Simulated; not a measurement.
# BiAgCs2Br6, a composed functional: a self-consistent calculation at fixed positions

Program: an electronic-structure code (development build), plane waves with its own PAW datasets. The cell is a known structure type with other elements put in, at an estimated volume, with no exact symmetry. It was generated, and needn't be a real material.

## Input

Lengths are in Å, energies in eV and positions fractional. Keys for the starting density, mixing and convergence are left out.

```yaml
crystal:
  lattice:
    - [-0.02855669, 5.64816345, 5.66349441]
    - [5.63834771, -0.01482567, 5.64976339]
    - [5.62684899, 5.6229337, -0.00332795]
  atoms:
    - { symbol: Bi, position: [0.967038, 0.00425, 0.026216] }
    - { symbol: Ag, position: [0.508887, 0.494643, 0.488041] }
    - { symbol: Cs, position: [0.256517, 0.253652, 0.225915] }
    - { symbol: Cs, position: [0.747083, 0.747454, 0.727834] }
    - { symbol: Br, position: [0.245724, 0.763886, 0.244463] }
    - { symbol: Br, position: [0.269343, 0.742522, 0.7619] }
    - { symbol: Br, position: [0.717747, 0.239006, 0.765331] }
    - { symbol: Br, position: [0.74696, 0.254823, 0.229389] }
    - { symbol: Br, position: [0.249512, 0.24462, 0.739309] }
    - { symbol: Br, position: [0.759732, 0.73809, 0.243834] }
kpoints:
  mp_grid: { grid: [3, 3, 3], shift: [0.5, 0.5, 0.5] }
magnetization:
  spin_polarized: false
scf:
  occupations: { method: fermi_dirac, width: 0.0409 }
  lower_state_search: "off"
hamiltonian:
  pseudopotentials: { kind: paw }
  xc: { exchange: r2scan, correlation: pbe }
basis:
  ecutwfc: 500
```

## Result

- Free energy: -48151.3323 eV per cell, -4815.1332 eV per atom (its zero depends on the PAW datasets)
- Energy extrapolated to zero smearing: -48151.3323 eV per cell
- Valence electrons: 94
- k-points at the start of the run: 14
- Spin: not polarised

Electrons near each atom are the smooth valence density's integral over a sphere (radii in Å: Bi 1.40, Ag 1.40, Cs 1.40, Br 1.40). The spheres may overlap, only waves up to 11 Å⁻¹ are summed, and the values aren't ionic charges.

| Atom | Electrons |
|---|---|
| Bi 1 | 12.61 |
| Ag 2 | 17.86 |
| Cs 3 | 6.68 |
| Cs 4 | 6.68 |
| Br 5 | 6.13 |
| Br 6 | 6.12 |
| Br 7 | 6.14 |
| Br 8 | 6.20 |
| Br 9 | 6.11 |
| Br 10 | 6.16 |

Long-wave Fourier components of the smooth valence density, as its integral over the cell times exp(-iG·r), in electrons:

| h k l | d, Å | Re | Im |
|---|---|---|---|
| 1 0 0 | 6.549 | -6.76 | 3.25 |
| 0 1 0 | 6.528 | -4.66 | -0.90 |
| 0 0 1 | 6.510 | -2.86 | -3.11 |
| 1 1 1 | 6.505 | -3.32 | -0.67 |
| 1 1 0 | 5.658 | 26.7 | 2.35 |
| 0 1 1 | 5.647 | 26.9 | -1.88 |
| 1 0 1 | 5.643 | 27.0 | -1.80 |
| 1 -1 0 | 4.006 | 25.1 | -0.37 |
| 1 0 -1 | 4.003 | 24.3 | 2.84 |
| 2 1 1 | 3.999 | 25.1 | 0.63 |
| 0 1 -1 | 3.992 | 25.1 | -0.98 |
| 1 2 1 | 3.991 | 25.1 | 1.83 |
| 1 1 2 | 3.977 | 24.8 | 3.61 |
| 2 1 0 | 3.417 | -7.75 | 4.09 |

This state isn't known to be the ground state.
